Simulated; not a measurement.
# Cr2F11BaCuCs, r2SCAN +U: a self-consistent calculation at fixed positions

Program: an electronic-structure code (development build), plane waves with its own PAW datasets. The cell is a crystal's, with a point defect. It was generated, and needn't be a real material.

## Input

Lengths are in Å, energies in eV and positions fractional. Keys for the starting density, mixing and convergence are left out.

```yaml
crystal:
  lattice:
    - [-0.039717, 5.842421, 0.108982]
    - [6.079486, -0.039717, 0.154474]
    - [2.827302, 2.765485, -7.316351]
  atoms:
    - { symbol: Cr, position: [0.640352, 0.652788, 0.730825], spin: 3.0 }
    - { symbol: Cr, position: [0.390251, 0.389737, 0.246171], spin: 3.0 }
    - { symbol: F, position: [0.573307, 0.590495, 0.279844] }
    - { symbol: F, position: [0.573582, 0.150624, 0.273434] }
    - { symbol: F, position: [0.143666, 0.172844, 0.267729] }
    - { symbol: F, position: [0.145549, 0.578018, 0.264057] }
    - { symbol: F, position: [0.373052, 0.845384, 0.768855] }
    - { symbol: F, position: [0.432992, 0.421579, 0.741695] }
    - { symbol: F, position: [0.843346, 0.41465, 0.736078] }
    - { symbol: F, position: [0.867588, 0.852223, 0.739497] }
    - { symbol: F, position: [0.249736, 0.244772, 0.495209] }
    - { symbol: F, position: [0.751971, 0.743169, 0.504319] }
    - { symbol: F, position: [0.505525, 0.504703, 0.996057] }
    - { symbol: Ba, position: [0.741161, 0.252799, 0.502131] }
    - { symbol: Cu, position: [0.238949, 0.7487, 0.501267], spin: 1.0 }
    - { symbol: Cs, position: [0.026267, 0.016879, 0.973113] }
kpoints:
  mp_grid: { grid: [3, 3, 3], shift: [0.0, 0.5, 0.5] }
magnetization:
  spin_polarized: true
scf:
  occupations: { method: methfessel_paxton, width: 0.048 }
hamiltonian:
  pseudopotentials: { kind: paw }
  xc: r2scan
  hubbard:
    sites:
      - { species: Cr, l: d, u_eff: 2.3 }
      - { species: Cu, l: d, u_eff: 2.06 }
    projectors: all-electron-ortho-atomic
basis:
  ecutwfc: 500
```

## Result

- Free energy: -33964.9344 eV per cell, -2122.8084 eV per atom (its zero depends on the PAW datasets)
- Energy extrapolated to zero smearing: -33964.9351 eV per cell
- Valence electrons: 143
- k-points at the start of the run: 14
- Spin: collinear
- Total spin moment of the cell: about 5.0 μB

Electrons near each atom are the smooth valence density's integral over a sphere (radii in Å: Cr 1.40, F 0.96, Ba 1.40, Cu 1.40, Cs 1.40). The spheres may overlap, only waves up to 11 Å⁻¹ are summed, and the values aren't ionic charges. The spin moments are the program's own, from other spheres that don't overlap.

| Atom | Electrons | Spin moment, μB |
|---|---|---|
| Cr 1 | 15.17 | 1.97 |
| Cr 2 | 15.17 | 1.92 |
| F 3 | 6.78 | 0.00 |
| F 4 | 6.77 | 0.01 |
| F 5 | 6.75 | -0.02 |
| F 6 | 6.76 | 0.01 |
| F 7 | 6.73 | 0.01 |
| F 8 | 6.78 | 0.00 |
| F 9 | 6.76 | 0.01 |
| F 10 | 6.77 | 0.01 |
| F 11 | 6.75 | -0.01 |
| F 12 | 6.82 | 0.01 |
| F 13 | 6.79 | -0.01 |
| Ba 14 | 7.34 | 0.00 |
| Cu 15 | 17.67 | -0.07 |
| Cs 16 | 6.69 | 0.00 |

Long-wave Fourier components of the smooth valence density, as its integral over the cell times exp(-iG·r), in electrons:

| h k l | d, Å | Re | Im |
|---|---|---|---|
| 0 0 1 | 7.437 | -30.9 | 1.77 |
| 0 1 0 | 5.727 | -24.9 | 11.6 |
| 0 1 1 | 5.524 | -24.1 | -7.14 |
| 1 0 0 | 5.506 | -22.3 | -11.2 |
| 1 0 1 | 5.367 | -24.6 | 10.7 |
| 1 -1 0 | 4.240 | 25.4 | -2.65 |
| 1 1 1 | 4.178 | 25.9 | -0.67 |
| 0 1 -1 | 3.942 | 24.5 | -14.3 |
| 1 0 -1 | 3.851 | 20.0 | 5.22 |
| 0 1 2 | 3.747 | 21.0 | 12.9 |
| 1 1 0 | 3.744 | 19.9 | -0.36 |
| 0 0 2 | 3.718 | -24.8 | 3.71 |
| 1 0 2 | 3.711 | 23.0 | -11.6 |
| 1 -1 1 | 3.698 | 19.3 | 2.07 |

This state isn't known to be the ground state.
